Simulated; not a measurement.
# Nb2Co2O3Se2, PBE +U: a self-consistent calculation at fixed positions

Program: an electronic-structure code (development build), plane waves with its own PAW datasets. The cell is a known structure type with other elements put in, at an estimated volume. It was generated, and needn't be a real material.

## Input

Lengths are in Å, energies in eV and positions fractional. Keys for the starting density, mixing and convergence are left out.

```yaml
crystal:
  lattice:
    - [0.0, 3.7438256, 0.0]
    - [3.7438256, 0.0, 0.0]
    - [1.8719128, 1.8719128, -8.47491744]
  atoms:
    - { symbol: Nb, position: [0.68311, 0.68311, 0.63378], spin: 1.0 }
    - { symbol: Nb, position: [0.31689, 0.31689, 0.36622], spin: 1.0 }
    - { symbol: Co, position: [0.0, 0.5, 0.0], spin: 3.0 }
    - { symbol: Co, position: [0.5, 0.0, 0.0], spin: 3.0 }
    - { symbol: O, position: [0.25, 0.75, 0.5] }
    - { symbol: O, position: [0.75, 0.25, 0.5] }
    - { symbol: O, position: [0.5, 0.5, 0.0] }
    - { symbol: Se, position: [0.09517, 0.09517, 0.80966] }
    - { symbol: Se, position: [0.90483, 0.90483, 0.19034] }
kpoints:
  mp_grid: { grid: [5, 5, 2], shift: [0.0, 0.0, 0.0] }
magnetization:
  spin_polarized: true
scf:
  occupations: { method: methfessel_paxton, width: 0.0187 }
hamiltonian:
  pseudopotentials: { kind: paw }
  xc: pbe
  hubbard:
    projectors: all-electron-ortho-atomic
    sites:
      - { species: Co, l: d, u_eff: 4.91 }
      - { species: Nb, l: d, u_eff: 3.38 }
      - { species: O, l: p, u_eff: 0.0 }
    v: [{ species: [Co, O], l: [d, p], v: 0.88, r_cut: 2.246 }]
basis:
  ecutwfc: 420
```

## Result

- Free energy: -31987.2377 eV per cell, -3554.1375 eV per atom (its zero depends on the PAW datasets)
- Energy extrapolated to zero smearing: -31987.2376 eV per cell
- Valence electrons: 110
- k-points at the start of the run: 18
- Spin: collinear
- Total spin moment of the cell: about 6.0 μB

Electrons near each atom are the smooth valence density's integral over a sphere (radii in Å: Nb 1.40, Co 1.39, O 0.95, Se 1.40). The spheres may overlap, only waves up to 11 Å⁻¹ are summed, and the values aren't ionic charges. The spin moments are the program's own, from other spheres that don't overlap.

| Atom | Electrons | Spin moment, μB |
|---|---|---|
| Nb 1 | 11.13 | 1.08 |
| Nb 2 | 11.13 | 1.08 |
| Co 3 | 17.39 | 1.11 |
| Co 4 | 17.39 | 1.11 |
| O 5 | 5.76 | -0.02 |
| O 6 | 5.76 | -0.02 |
| O 7 | 5.83 | -0.13 |
| Se 8 | 15.29 | -0.08 |
| Se 9 | 15.29 | -0.08 |

Long-wave Fourier components of the smooth valence density, as its integral over the cell times exp(-iG·r), in electrons:

| h k l | d, Å | Re | Im |
|---|---|---|---|
| 0 0 1 | 8.475 | 22.1 | 0.00 |
| 0 0 2 | 4.237 | 23.6 | 0.00 |
| 0 1 0 | 3.656 | 8.67 | 0.00 |
| 0 1 1 | 3.656 | 8.67 | 0.00 |
| 1 0 0 | 3.656 | 8.67 | 0.00 |
| 1 0 1 | 3.656 | 8.67 | 0.00 |
| 0 1 2 | 3.121 | 3.72 | 0.00 |
| 0 1 -1 | 3.121 | 3.71 | 0.00 |
| 1 0 2 | 3.121 | 3.72 | 0.00 |
| 1 0 -1 | 3.121 | 3.71 | 0.00 |
| 0 0 3 | 2.825 | 11.3 | 0.00 |
| 1 1 1 | 2.647 | 4.01 | 0.00 |
| 1 -1 0 | 2.647 | 4.01 | 0.00 |
| 1 1 0 | 2.527 | -11.4 | 0.00 |

This state isn't known to be the ground state.
